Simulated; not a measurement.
# K3F9Co3, a composed functional: a self-consistent calculation at fixed positions

Program: an electronic-structure code (development build), plane waves with its own PAW datasets. The cell is a slab in vacuum. It was generated, and needn't be a real material.

## Input

Lengths are in Å, energies in eV and positions fractional. Keys for the starting density, mixing and convergence are left out.

```yaml
crystal:
  lattice:
    - [4.180775, 0.0, 0.0]
    - [0.349808, -5.817491, 0.0]
    - [0.0, 0.0, 23.68359]
  atoms:
    - { symbol: K, position: [0.04149, 0.901729, 0.020298] }
    - { symbol: K, position: [0.003129, 0.400403, 0.144492] }
    - { symbol: K, position: [0.952331, 0.941343, 0.24598] }
    - { symbol: F, position: [0.506082, 0.198219, 0.087121] }
    - { symbol: F, position: [0.451737, 0.687125, 0.202768] }
    - { symbol: F, position: [0.458264, 0.19008, 0.318974] }
    - { symbol: F, position: [0.517872, 0.62086, 0.085405] }
    - { symbol: F, position: [0.441977, 0.174512, 0.199521] }
    - { symbol: F, position: [0.457771, 0.734015, 0.321168] }
    - { symbol: F, position: [0.922563, 0.362129, 0.037581] }
    - { symbol: F, position: [0.920586, 0.888907, 0.14422] }
    - { symbol: F, position: [0.022828, 0.454466, 0.259818] }
    - { symbol: Co, position: [0.528656, 0.429917, 0.032422], spin: 3.0 }
    - { symbol: Co, position: [0.469609, 0.887911, 0.14009], spin: 3.0 }
    - { symbol: Co, position: [0.457236, 0.450617, 0.255716], spin: 3.0 }
kpoints:
  mp_grid: { grid: [4, 3, 1], shift: [0.5, 0.0, 0.0] }
magnetization:
  spin_polarized: true
scf:
  occupations: { method: fermi_dirac }
hamiltonian:
  pseudopotentials: { kind: paw }
  xc: { exchange: { slater: 0.46, pbe: 0.54 }, correlation: pbe }
basis:
  ecutwfc: 420
```

## Result

- Free energy: -26952.7000 eV per cell, -1796.8467 eV per atom (its zero depends on the PAW datasets)
- Energy extrapolated to zero smearing: -26952.4694 eV per cell
- Valence electrons: 141
- k-points at the start of the run: 6
- Spin: collinear
- Total spin moment of the cell: about 3.7 μB

Electrons near each atom are the smooth valence density's integral over a sphere (radii in Å: K 1.40, F 0.96, Co 1.39). The spheres may overlap, only waves up to 11 Å⁻¹ are summed, and the values aren't ionic charges. The spin moments are the program's own, from other spheres that don't overlap.

| Atom | Electrons | Spin moment, μB |
|---|---|---|
| K 1 | 7.81 | 0.00 |
| K 2 | 7.86 | 0.00 |
| K 3 | 7.86 | 0.00 |
| F 4 | 6.70 | 0.04 |
| F 5 | 6.74 | 0.01 |
| F 6 | 6.51 | 0.33 |
| F 7 | 6.82 | 0.04 |
| F 8 | 6.68 | 0.01 |
| F 9 | 6.50 | 0.34 |
| F 10 | 6.78 | 0.08 |
| F 11 | 6.70 | -0.07 |
| F 12 | 6.68 | 0.15 |
| Co 13 | 18.08 | 1.74 |
| Co 14 | 16.67 | -2.20 |
| Co 15 | 16.61 | 2.61 |

Long-wave Fourier components of the smooth valence density, as its integral over the cell times exp(-iG·r), in electrons:

| h k l | d, Å | Re | Im |
|---|---|---|---|
| 0 0 1 | 23.684 | 61.8 | -97.6 |
| 0 0 2 | 11.842 | -22.7 | -50.9 |
| 0 0 3 | 7.894 | 2.21 | -2.05 |
| 0 0 4 | 5.921 | 17.4 | -22.6 |
| 0 1 0 | 5.817 | -15.9 | -2.54 |
| 0 1 1 | 5.650 | -5.40 | 5.51 |
| 0 1 -1 | 5.650 | -8.21 | -10.2 |
| 0 1 2 | 5.221 | 2.50 | -9.19 |
| 0 1 -2 | 5.221 | -6.20 | -1.97 |
| 0 0 5 | 4.737 | -4.03 | -20.9 |
| 0 1 3 | 4.683 | -19.0 | -21.0 |
| 0 1 -3 | 4.683 | -21.3 | -6.67 |
| 1 0 0 | 4.173 | -41.8 | -5.19 |
| 0 1 4 | 4.150 | -40.4 | 3.78 |

This state isn't known to be the ground state.
